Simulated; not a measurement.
# Os2Ge2, a composed functional: a self-consistent calculation at fixed positions

Program: an electronic-structure code (development build), plane waves with its own PAW datasets. The system is an isolated atom, molecule or cluster in a periodic box.

## Input

Lengths are in Å, energies in eV and positions fractional. Keys for the starting density, mixing and convergence are left out.

```yaml
crystal:
  lattice:
    - [15.942777, 0.0, 0.0]
    - [0.0, 15.942777, 0.0]
    - [0.0, 0.0, 15.942777]
  atoms:
    - { symbol: Os, position: [0.5, 0.5, 0.5], spin: 2 }
    - { symbol: Os, position: [0.557282578, 0.5, 0.66640093], spin: 2 }
    - { symbol: Ge, position: [0.554377077, 0.619507171, 0.389078988] }
    - { symbol: Ge, position: [0.442717422, 0.5, 0.33359907] }
kpoints:
  mp_grid: { grid: [1, 1, 1], shift: [0.0, 0.0, 0.0] }
magnetization:
  spin_polarized: true
scf:
  occupations: { method: fermi_dirac }
hamiltonian:
  pseudopotentials: { kind: paw }
  xc: { exchange: { slater: 0.12, b88: 0.88 }, correlation: pbe }
basis:
  ecutwfc: 420
```

## Result

- Free energy: -31316.5745 eV per cell, -7829.1436 eV per atom (its zero depends on the PAW datasets)
- Energy extrapolated to zero smearing: -31316.4683 eV per cell
- Valence electrons: 60
- k-points at the start of the run: 1
- Spin: collinear
- Total spin moment of the cell: about 4.2 μB

Electrons near each atom are the smooth valence density's integral over a sphere (radii in Å: Os 1.40, Ge 1.40). The spheres may overlap, only waves up to 11 Å⁻¹ are summed, and the values aren't ionic charges. The spin moments are the program's own, from other spheres that don't overlap.

| Atom | Electrons | Spin moment, μB |
|---|---|---|
| Os 1 | 14.25 | 1.50 |
| Os 2 | 14.17 | 2.78 |
| Ge 3 | 12.48 | -0.27 |
| Ge 4 | 12.48 | -0.21 |

Long-wave Fourier components of the smooth valence density, as its integral over the cell times exp(-iG·r), in electrons:

| h k l | d, Å | Re | Im |
|---|---|---|---|
| 0 0 1 | 15.943 | -41.0 | -7.16 |
| 0 1 0 | 15.943 | -55.1 | 9.36 |
| 1 0 0 | 15.943 | -56.1 | 5.26 |
| 0 1 1 | 11.273 | 43.3 | -2.25 |
| 0 1 -1 | 11.273 | 31.5 | -11.9 |
| 1 0 1 | 11.273 | 32.7 | 2.93 |
| 1 0 -1 | 11.273 | 44.5 | -10.5 |
| 1 1 0 | 11.273 | 48.5 | -12.6 |
| 1 -1 0 | 11.273 | 54.6 | 4.76 |
| 1 1 1 | 9.205 | -31.9 | 6.75 |
| 1 1 -1 | 9.205 | -34.0 | 11.9 |
| 1 -1 1 | 9.205 | -25.6 | -10.2 |
| 1 -1 -1 | 9.205 | -49.5 | 2.75 |
| 0 0 2 | 7.971 | 3.32 | 11.5 |

This state isn't known to be the ground state.
